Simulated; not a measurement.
# Lu2P2Na2W2Se4, r2SCAN +U: a self-consistent calculation at fixed positions

Program: an electronic-structure code (development build), plane waves with its own PAW datasets. The cell is a stack of two films. It was generated, and needn't be a real material.

## Input

Lengths are in Å, energies in eV and positions fractional. Keys for the starting density, mixing and convergence are left out.

```yaml
crystal:
  lattice:
    - [3.764314, -0.004501, 0.008798]
    - [1.886052, -3.391867, 0.019775]
    - [0.046508, -0.093859, 20.359242]
  atoms:
    - { symbol: Lu, position: [0.788195, 0.23023, 0.036468] }
    - { symbol: Lu, position: [0.13514, 0.552867, 0.203029] }
    - { symbol: P, position: [0.469127, 0.896605, 0.120236] }
    - { symbol: P, position: [0.775468, 0.22563, 0.285943] }
    - { symbol: Na, position: [0.785599, 0.602741, 0.384099] }
    - { symbol: Na, position: [0.451527, 0.268483, 0.712786] }
    - { symbol: W, position: [0.118139, 0.940256, 0.549226] }
    - { symbol: W, position: [0.773744, 0.605269, 0.873332] }
    - { symbol: Se, position: [0.477343, 0.249928, 0.48284] }
    - { symbol: Se, position: [0.128993, 0.931956, 0.8038] }
    - { symbol: Se, position: [0.777079, 0.611126, 0.615371] }
    - { symbol: Se, position: [0.434279, 0.274876, 0.939242] }
kpoints:
  mp_grid: { grid: [6, 5, 1], shift: [0.0, 0.5, 0.0] }
magnetization:
  spin_polarized: false
scf:
  occupations: { method: fermi_dirac }
  lower_state_search: "off"
hamiltonian:
  pseudopotentials: { kind: paw }
  xc: r2scan
  hubbard:
    projectors: all-electron-ortho-atomic
    sites: [{ species: W, l: d, u_eff: 0.95 }]
basis:
  ecutwfc: 500
```

## Result

- Free energy: -76694.2201 eV per cell, -6391.1850 eV per atom (its zero depends on the PAW datasets)
- Energy extrapolated to zero smearing: -76694.0620 eV per cell
- Valence electrons: 170
- k-points at the start of the run: 16
- Spin: not polarised

Electrons near each atom are the smooth valence density's integral over a sphere (radii in Å: Lu 1.40, P 1.39, Na 1.40, W 1.40, Se 1.40). The spheres may overlap, only waves up to 11 Å⁻¹ are summed, and the values aren't ionic charges.

| Atom | Electrons |
|---|---|
| Lu 1 | 23.02 |
| Lu 2 | 22.87 |
| P 3 | 4.68 |
| P 4 | 4.42 |
| Na 5 | 8.33 |
| Na 6 | 8.28 |
| W 7 | 12.36 |
| W 8 | 12.38 |
| Se 9 | 15.27 |
| Se 10 | 15.25 |
| Se 11 | 15.28 |
| Se 12 | 15.52 |

Eigenvalues of the Hubbard occupation matrices (for one spin):

- W 7 5d: 0.35 0.42 0.48 0.56 0.67
- W 8 5d: 0.33 0.39 0.52 0.56 0.75

Long-wave Fourier components of the smooth valence density, as its integral over the cell times exp(-iG·r), in electrons:

| h k l | d, Å | Re | Im |
|---|---|---|---|
| 0 0 1 | 20.358 | 13.9 | 8.97 |
| 0 0 2 | 10.179 | 17.3 | -8.01 |
| 0 0 3 | 6.786 | -18.1 | 18.1 |
| 0 0 4 | 5.090 | 12.2 | -0.53 |
| 0 0 5 | 4.072 | 24.5 | -12.6 |
| 0 0 6 | 3.393 | 3.58 | -23.4 |
| 0 1 0 | 3.389 | -18.2 | -18.6 |
| 0 1 1 | 3.348 | -1.80 | 0.03 |
| 0 1 -1 | 3.338 | 0.71 | -36.7 |
| 1 1 0 | 3.294 | 4.28 | 17.6 |
| 1 0 0 | 3.288 | 4.36 | 9.79 |
| 1 1 1 | 3.256 | 31.6 | 10.5 |
| 1 1 -1 | 3.248 | 0.21 | 0.34 |
| 1 0 -1 | 3.246 | 6.99 | 14.4 |

This state isn't known to be the ground state.
